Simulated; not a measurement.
# Mg5Br10, r2SCAN: a self-consistent calculation at fixed positions

Program: an electronic-structure code (development build), plane waves with its own PAW datasets. The cell is a slab in vacuum. It was generated, and needn't be a real material.

## Input

Lengths are in Å, energies in eV and positions fractional. Keys for the starting density, mixing and convergence are left out.

```yaml
crystal:
  lattice:
    - [7.523864, 0.0, 0.0]
    - [-0.965207, -3.750869, 0.0]
    - [0.0, 0.0, 26.85412566]
  atoms:
    - { symbol: Mg, position: [0.112323, 0.798512, 0.27406622] }
    - { symbol: Mg, position: [0.333598, 0.376809, 0.38320098] }
    - { symbol: Mg, position: [0.536538, 0.0058, 0.49922044] }
    - { symbol: Mg, position: [0.775951, 0.641138, 0.61487551] }
    - { symbol: Mg, position: [9.1e-05, 0.236567, 0.72713116] }
    - { symbol: Br, position: [0.367993, 0.421721, 0.28705606] }
    - { symbol: Br, position: [0.609862, 0.031426, 0.40030587] }
    - { symbol: Br, position: [0.814966, 0.641382, 0.51283129] }
    - { symbol: Br, position: [0.053254, 0.231263, 0.62059086] }
    - { symbol: Br, position: [0.261682, 0.924606, 0.72945847] }
    - { symbol: Br, position: [0.850066, 0.188789, 0.27054154] }
    - { symbol: Br, position: [0.055798, 0.795191, 0.3796071] }
    - { symbol: Br, position: [0.312176, 0.444081, 0.49140026] }
    - { symbol: Br, position: [0.509987, 0.001396, 0.59985881] }
    - { symbol: Br, position: [0.72852, 0.629472, 0.70723823] }
kpoints:
  mp_grid: { grid: [3, 5, 1], shift: [0.5, 0.5, 0.0] }
magnetization:
  spin_polarized: false
scf:
  occupations: { method: fermi_dirac }
hamiltonian:
  pseudopotentials: { kind: paw }
  xc: r2scan
basis:
  ecutwfc: 500
efield:
  axis: 3
  dipole_correction: true
```

## Result

- Free energy: -37583.7254 eV per cell, -2505.5817 eV per atom (its zero depends on the PAW datasets)
- Energy extrapolated to zero smearing: -37583.7254 eV per cell
- Valence electrons: 120
- k-points at the start of the run: 8
- Spin: not polarised

Electrons near each atom are the smooth valence density's integral over a sphere (radii in Å: Mg 1.40, Br 1.40). The spheres may overlap, only waves up to 11 Å⁻¹ are summed, and the values aren't ionic charges.

| Atom | Electrons |
|---|---|
| Mg 1 | 8.69 |
| Mg 2 | 8.71 |
| Mg 3 | 8.90 |
| Mg 4 | 8.81 |
| Mg 5 | 8.66 |
| Br 6 | 6.15 |
| Br 7 | 6.11 |
| Br 8 | 6.13 |
| Br 9 | 6.11 |
| Br 10 | 6.09 |
| Br 11 | 6.09 |
| Br 12 | 6.10 |
| Br 13 | 6.18 |
| Br 14 | 6.14 |
| Br 15 | 6.14 |

Long-wave Fourier components of the smooth valence density, as its integral over the cell times exp(-iG·r), in electrons:

| h k l | d, Å | Re | Im |
|---|---|---|---|
| 0 0 1 | 26.854 | -68.1 | 0.03 |
| 0 0 2 | 13.427 | -13.0 | -0.57 |
| 0 0 3 | 8.951 | 22.6 | 0.97 |
| 1 0 0 | 7.287 | 3.00 | -2.09 |
| 1 0 1 | 7.032 | -4.89 | 1.86 |
| 1 0 -1 | 7.032 | 24.1 | -7.69 |
| 0 0 4 | 6.713 | 13.1 | -0.59 |
| 1 0 2 | 6.404 | -6.35 | 2.52 |
| 1 0 -2 | 6.404 | -43.5 | 15.0 |
| 1 0 3 | 5.651 | 5.42 | -0.62 |
| 1 0 -3 | 5.651 | 24.8 | -8.02 |
| 0 0 5 | 5.371 | -12.5 | 0.16 |
| 1 0 4 | 4.937 | 2.62 | -3.94 |
| 1 0 -4 | 4.937 | 6.22 | -3.41 |

This state isn't known to be the ground state.
